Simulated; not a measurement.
# Cl8, r2SCAN: a self-consistent calculation at fixed positions

Program: an electronic-structure code (development build), plane waves with its own PAW datasets. The cell is a known structure type with other elements put in, at an estimated volume, with no exact symmetry. It was generated, and needn't be a real material.

## Input

Lengths are in Å, energies in eV and positions fractional. Keys for the starting density, mixing and convergence are left out.

```yaml
crystal:
  lattice:
    - [-6.59615083, -0.16104811, 0.03789409]
    - [-0.21318209, -8.39978378, 0.1067609]
    - [-0.0272056, -0.05790413, 4.49619682]
  atoms:
    - { symbol: Cl, position: [0.995351, 0.894906, 0.126996] }
    - { symbol: Cl, position: [0.481533, 0.89413, 0.62643] }
    - { symbol: Cl, position: [0.986265, 0.60304, 0.625949] }
    - { symbol: Cl, position: [0.535049, 0.591609, 0.185532] }
    - { symbol: Cl, position: [0.998687, 0.087134, 0.872638] }
    - { symbol: Cl, position: [0.499548, 0.125991, 0.369482] }
    - { symbol: Cl, position: [0.003186, 0.402543, 0.377357] }
    - { symbol: Cl, position: [0.510556, 0.41765, 0.871704] }
kpoints:
  mp_grid: { grid: [3, 2, 4], shift: [0.5, 0.5, 0.5] }
magnetization:
  spin_polarized: false
scf:
  occupations: { method: fermi_dirac }
  lower_state_search: "off"
hamiltonian:
  pseudopotentials: { kind: paw }
  xc: r2scan
basis:
  ecutwfc: 500
```

## Result

- Free energy: -8668.3900 eV per cell, -1083.5488 eV per atom (its zero depends on the PAW datasets)
- Energy extrapolated to zero smearing: -8668.3890 eV per cell
- Valence electrons: 56
- k-points at the start of the run: 12
- Spin: not polarised

Electrons near each atom are the smooth valence density's integral over a sphere (radii in Å: Cl 1.28). The spheres may overlap, only waves up to 11 Å⁻¹ are summed, and the values aren't ionic charges.

| Atom | Electrons |
|---|---|
| Cl 1 | 6.27 |
| Cl 2 | 5.98 |
| Cl 3 | 6.15 |
| Cl 4 | 6.12 |
| Cl 5 | 6.27 |
| Cl 6 | 5.98 |
| Cl 7 | 6.15 |
| Cl 8 | 6.12 |

Long-wave Fourier components of the smooth valence density, as its integral over the cell times exp(-iG·r), in electrons:

| h k l | d, Å | Re | Im |
|---|---|---|---|
| 0 1 0 | 8.390 | -1.17 | 0.49 |
| 1 0 0 | 6.590 | 0.19 | 1.61 |
| 1 1 0 | 5.312 | 0.74 | -0.97 |
| 1 -1 0 | 5.062 | 1.70 | -2.87 |
| 0 0 1 | 4.495 | -1.56 | -1.02 |
| 0 2 0 | 4.195 | 12.0 | -0.12 |
| 0 1 1 | 4.004 | 1.05 | 1.02 |
| 0 1 -1 | 3.921 | 1.99 | -1.19 |
| 1 0 1 | 3.732 | 1.90 | 1.80 |
| 1 0 -1 | 3.695 | 0.44 | -0.09 |
| 1 2 0 | 3.621 | 2.21 | 1.08 |
| 1 1 1 | 3.474 | 17.3 | 0.78 |
| 1 -2 0 | 3.462 | -0.56 | -0.03 |
| 1 1 -1 | 3.390 | 16.0 | 0.35 |

This state isn't known to be the ground state.
